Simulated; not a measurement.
# Pt4V2, r2SCAN with spin-orbit coupling: a self-consistent calculation at fixed positions

Program: an electronic-structure code (development build), plane waves with its own PAW datasets. The cell matches entry 1538092 of the Crystallography Open Database, at 1.044 times its volume per atom.

## Input

Lengths are in Å, energies in eV and positions fractional. Keys for the starting density, mixing and convergence are left out.

```yaml
crystal:
  lattice:
    - [1.384833, 4.221966, 1.927607]
    - [2.769667, 0.0, 0.0]
    - [-1.384833, -4.221966, 5.782821]
  atoms:
    - { symbol: Pt, position: [0.0115, 0.659, 0.3295] }
    - { symbol: Pt, position: [0.5115, 0.659, 0.8295] }
    - { symbol: Pt, position: [0.4885, 0.341, 0.1705] }
    - { symbol: Pt, position: [0.9885, 0.341, 0.6705] }
    - { symbol: V, position: [0.0, 0.0, 0.0], spin: 2, spin_axis: [-0.18989, -0.57893, 0.79296] }
    - { symbol: V, position: [0.5, 0.0, 0.5], spin: -2, spin_axis: [-0.18989, -0.57893, 0.79296] }
kpoints:
  mp_grid: { grid: [4, 7, 3], shift: [0.0, 0.0, 0.0] }
magnetization:
  noncollinear: true
  spin_orbit: true
scf:
  occupations: { method: fermi_dirac }
hamiltonian:
  pseudopotentials: { kind: paw_fr }
  xc: r2scan
basis:
  ecutwfc: 500
```

## Result

- Free energy: -55883.5066 eV per cell, -9313.9178 eV per atom (its zero depends on the PAW datasets)
- Energy extrapolated to zero smearing: -55883.4461 eV per cell
- Valence electrons: 98
- k-points at the start of the run: 43
- Spin: spinor wavefunctions
- Total spin moment of the cell: about (0.0, 0.0, 0.0) μB

Electrons near each atom are the smooth valence density's integral over a sphere (radii in Å: Pt 1.40, V 1.40). The spheres may overlap, only waves up to 11 Å⁻¹ are summed, and the values aren't ionic charges. The spin moments are the program's own, under a smooth weight round each atom that overlaps its neighbours', so an atom can show some of a neighbour's spin and they needn't add up to the total.

| Atom | Electrons | Spin moment (x, y, z), μB |
|---|---|---|
| Pt 1 | 17.13 | 0.00, 0.00, 0.00 |
| Pt 2 | 17.13 | 0.00, 0.00, 0.00 |
| Pt 3 | 17.13 | 0.00, 0.00, 0.00 |
| Pt 4 | 17.13 | 0.00, 0.00, 0.00 |
| V 5 | 12.19 | -0.22, -0.66, 0.91 |
| V 6 | 12.19 | 0.22, 0.66, -0.91 |

Long-wave Fourier components of the smooth valence density, as its integral over the cell times exp(-iG·r), in electrons:

| h k l | d, Å | Re | Im |
|---|---|---|---|
| 1 0 -1 | 4.222 | -2.54 | 0.00 |
| 0 0 2 | 3.507 | -8.32 | 0.00 |
| 1 0 1 | 3.507 | -8.33 | 0.00 |
| 0 1 0 | 2.632 | -5.61 | 0.00 |
| 1 1 -1 | 2.632 | -5.61 | 0.00 |
| 1 0 -3 | 2.273 | 43.8 | 0.00 |
| 2 0 0 | 2.273 | 43.8 | 0.00 |
| 0 1 -2 | 2.249 | 43.6 | 0.00 |
| 1 1 1 | 2.249 | 43.6 | 0.00 |
| 2 0 -2 | 2.111 | -6.38 | 0.00 |
| 0 1 2 | 1.985 | 0.82 | 0.00 |
| 1 -1 1 | 1.985 | 0.82 | 0.00 |
| 1 1 -3 | 1.985 | 0.82 | 0.00 |
| 2 1 0 | 1.985 | 0.83 | 0.00 |

This state isn't known to be the ground state.
